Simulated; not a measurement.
# Ba2Fe4S5Nb, BLYP: a self-consistent calculation at fixed positions

Program: an electronic-structure code (development build), plane waves with its own PAW datasets. The cell is a crystal's, with a point defect. It was generated, and needn't be a real material.

## Input

Lengths are in Å, energies in eV and positions fractional. Keys for the starting density, mixing and convergence are left out.

```yaml
crystal:
  lattice:
    - [4.362504, 5.542628, 0.001232]
    - [4.329494, -5.516785, -0.004319]
    - [0.001858, -0.002615, -5.16489]
  atoms:
    - { symbol: Ba, position: [0.689769, 0.323671, 0.755019] }
    - { symbol: Ba, position: [0.320876, 0.683206, 0.247602] }
    - { symbol: Fe, position: [0.843696, 0.842692, 0.993315] }
    - { symbol: Fe, position: [0.161847, 0.157357, 0.495552] }
    - { symbol: Fe, position: [0.146664, 0.150856, 0.005807] }
    - { symbol: Fe, position: [0.848107, 0.851158, 0.495853] }
    - { symbol: S, position: [0.586425, 0.833502, 0.747721] }
    - { symbol: Nb, position: [0.420029, 0.165653, 0.245585] }
    - { symbol: S, position: [0.830344, 0.582657, 0.245587] }
    - { symbol: S, position: [0.170354, 0.411242, 0.75007] }
    - { symbol: S, position: [0.112904, 0.885603, 0.744074] }
    - { symbol: S, position: [0.883824, 0.113275, 0.246279] }
kpoints:
  mp_grid: { grid: [3, 3, 4], shift: [0.5, 0.5, 0.0] }
magnetization:
  spin_polarized: false
scf:
  occupations: { method: gaussian, width: 0.1855 }
  lower_state_search: "off"
hamiltonian:
  pseudopotentials: { kind: paw }
  xc: blyp
basis:
  ecutwfc: 420
```

## Result

- Free energy: -38994.5116 eV per cell, -3249.5426 eV per atom (its zero depends on the PAW datasets)
- Energy extrapolated to zero smearing: -38994.4294 eV per cell
- Valence electrons: 127
- k-points at the start of the run: 19
- Spin: not polarised

Electrons near each atom are the smooth valence density's integral over a sphere (radii in Å: Ba 1.40, Fe 1.40, S 1.32, Nb 1.40). The spheres may overlap, only waves up to 11 Å⁻¹ are summed, and the values aren't ionic charges.

| Atom | Electrons |
|---|---|
| Ba 1 | 7.39 |
| Ba 2 | 7.37 |
| Fe 3 | 16.20 |
| Fe 4 | 16.35 |
| Fe 5 | 16.36 |
| Fe 6 | 16.20 |
| S 7 | 5.46 |
| Nb 8 | 11.60 |
| S 9 | 5.44 |
| S 10 | 5.47 |
| S 11 | 5.61 |
| S 12 | 5.65 |

Long-wave Fourier components of the smooth valence density, as its integral over the cell times exp(-iG·r), in electrons:

| h k l | d, Å | Re | Im |
|---|---|---|---|
| 1 0 0 | 6.854 | 25.8 | -2.59 |
| 0 1 0 | 6.814 | 34.3 | -5.36 |
| 1 -1 0 | 5.530 | 49.7 | -5.46 |
| 0 0 1 | 5.165 | 0.58 | -6.26 |
| 1 1 0 | 4.346 | -18.5 | 2.16 |
| 1 0 -1 | 4.125 | 5.60 | -3.31 |
| 1 0 1 | 4.125 | -4.63 | 5.53 |
| 0 1 1 | 4.119 | -3.77 | -2.82 |
| 0 1 -1 | 4.114 | 3.19 | 3.35 |
| 1 -1 -1 | 3.776 | 4.81 | 0.53 |
| 1 -1 1 | 3.773 | -5.15 | -0.23 |
| 2 0 0 | 3.427 | -20.6 | 4.47 |
| 0 2 0 | 3.407 | -23.9 | -3.51 |
| 2 -1 0 | 3.401 | 32.2 | 3.57 |

This state isn't known to be the ground state.
